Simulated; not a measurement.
# GaCl4N, r2SCAN with spin-orbit coupling: a self-consistent calculation at fixed positions

Program: an electronic-structure code (development build), plane waves with its own PAW datasets. The cell is a known structure type with other elements put in, at an estimated volume, with no exact symmetry. It was generated, and needn't be a real material.

## Input

Lengths are in Å, energies in eV and positions fractional. Keys for the starting density, mixing and convergence are left out.

```yaml
crystal:
  lattice:
    - [8.391121, 0.0, 0.0]
    - [0.017577, 8.394142, 0.0]
    - [-0.012205, -0.006437, 4.11242]
  atoms:
    - { symbol: Ga, position: [0.0, 0.0, 0.0] }
    - { symbol: Cl, position: [0.075, 0.268, 0.07] }
    - { symbol: Cl, position: [0.741, 0.071, 0.062] }
    - { symbol: Cl, position: [0.266, 0.938, 0.061] }
    - { symbol: "N", position: [0.013, 0.003, 0.611] }
    - { symbol: Cl, position: [0.934, 0.74, 0.06] }
kpoints:
  mp_grid: { grid: [2, 2, 5], shift: [0.0, 0.0, 0.5] }
magnetization:
  noncollinear: true
  spin_orbit: true
scf:
  occupations: { method: fermi_dirac }
hamiltonian:
  pseudopotentials: { kind: paw_fr }
  xc: r2scan
basis:
  ecutwfc: 500
```

## Result

- Free energy: -8500.9649 eV per cell, -1416.8275 eV per atom (its zero depends on the PAW datasets)
- Energy extrapolated to zero smearing: -8500.8003 eV per cell
- Valence electrons: 46
- k-points at the start of the run: 12
- Spin: spinor wavefunctions, with every site's spin moment under 0.01 μB

Electrons near each atom are the smooth valence density's integral over a sphere (radii in Å: Ga 1.40, Cl 1.28, N 1.02). The spheres may overlap, only waves up to 11 Å⁻¹ are summed, and the values aren't ionic charges.

| Atom | Electrons |
|---|---|
| Ga 1 | 13.27 |
| Cl 2 | 6.04 |
| Cl 3 | 6.08 |
| Cl 4 | 6.06 |
| N 5 | 4.58 |
| Cl 6 | 6.08 |

Long-wave Fourier components of the smooth valence density, as its integral over the cell times exp(-iG·r), in electrons:

| h k l | d, Å | Re | Im |
|---|---|---|---|
| 0 1 0 | 8.394 | 27.4 | -0.40 |
| 1 0 0 | 8.391 | 27.3 | -0.68 |
| 1 1 0 | 5.941 | 13.8 | -0.31 |
| 1 -1 0 | 5.928 | 14.4 | -0.32 |
| 0 2 0 | 4.197 | 11.2 | -0.05 |
| 2 0 0 | 4.196 | 10.8 | -0.58 |
| 0 0 1 | 4.112 | 25.0 | -4.85 |
| 1 2 0 | 3.757 | 12.5 | -0.34 |
| 2 1 0 | 3.756 | -2.19 | 0.54 |
| 1 -2 0 | 3.751 | -1.83 | -0.59 |
| 2 -1 0 | 3.750 | 12.5 | -0.65 |
| 1 0 -1 | 3.697 | 13.7 | 0.62 |
| 0 1 -1 | 3.695 | 14.1 | 0.33 |
| 0 1 1 | 3.691 | 13.5 | -0.36 |

A later search on this cell and these settings reached a state 216 meV per atom lower, so the state above isn't the ground state.
